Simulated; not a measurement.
# In3Au3La3, PBE0: a self-consistent calculation at fixed positions

Program: an electronic-structure code (development build), plane waves with its own PAW datasets. The cell is a known structure type with other elements put in, at an estimated volume. It was generated, and needn't be a real material.

## Input

Lengths are in Å, energies in eV and positions fractional. Keys for the starting density, mixing and convergence are left out.

```yaml
crystal:
  lattice:
    - [7.959881, 0.0, 0.0]
    - [-3.979941, 6.89346, 0.0]
    - [0.0, 0.0, 3.990313]
  atoms:
    - { symbol: In, position: [0.245, 0.0, 0.0] }
    - { symbol: In, position: [0.755, 0.755, 0.0] }
    - { symbol: In, position: [0.0, 0.245, 0.0] }
    - { symbol: Au, position: [0.0, 0.0, 0.5] }
    - { symbol: La, position: [0.585, 0.0, 0.5] }
    - { symbol: La, position: [0.415, 0.415, 0.5] }
    - { symbol: La, position: [0.0, 0.585, 0.5] }
    - { symbol: Au, position: [0.3333, 0.6667, 0.0] }
    - { symbol: Au, position: [0.6667, 0.3333, 0.0] }
kpoints:
  mp_grid: { grid: [2, 2, 3], shift: [0, 0, 0] }
magnetization:
  spin_polarized: false
scf:
  occupations: { method: fermi_dirac, width: 0.0427 }
hamiltonian:
  pseudopotentials: { kind: paw }
  xc: pbe0
basis:
  ecutwfc: 420
```

## Result

The hybrid ran on the mesh above. Its free energy and density were then corrected to a 3×3×5 mesh, by adding the change that a PBE run showed between the two meshes.

- Free energy: -75018.5591 eV per cell, -8335.3955 eV per atom (its zero depends on the PAW datasets)
- Valence electrons: 129
- k-points at the start of the run: 6
- Spin: not polarised

Electrons near each atom are the smooth valence density's integral over a sphere (radii in Å: In 1.40, Au 1.40, La 1.40). The spheres may overlap, only waves up to 11 Å⁻¹ are summed, and the values aren't ionic charges.

| Atom | Electrons |
|---|---|
| In 1 | 11.54 |
| In 2 | 11.54 |
| In 3 | 11.54 |
| Au 4 | 18.01 |
| La 5 | 8.18 |
| La 6 | 8.17 |
| La 7 | 8.18 |
| Au 8 | 17.96 |
| Au 9 | 17.96 |

Long-wave Fourier components of the smooth valence density, as its integral over the cell times exp(-iG·r), in electrons:

| h k l | d, Å | Re | Im |
|---|---|---|---|
| 1 -1 0 | 6.894 | 5.90 | 0.00 |
| 0 1 0 | 6.894 | 5.92 | 0.00 |
| 1 0 0 | 6.894 | 5.92 | 0.00 |
| 0 0 1 | 3.990 | 24.7 | 0.00 |
| 1 -2 0 | 3.980 | 26.9 | -6.96 |
| 2 -1 0 | 3.980 | 26.9 | 6.96 |
| 1 1 0 | 3.980 | 26.9 | -6.95 |
| 1 -1 1 | 3.454 | -13.8 | 0.00 |
| 1 -1 -1 | 3.454 | -13.8 | 0.00 |
| 0 1 1 | 3.454 | -13.8 | 0.00 |
| 0 1 -1 | 3.454 | -13.8 | 0.00 |
| 1 0 1 | 3.454 | -13.8 | 0.00 |
| 1 0 -1 | 3.454 | -13.8 | 0.00 |
| 2 -2 0 | 3.447 | 1.11 | 0.00 |

This state isn't known to be the ground state.
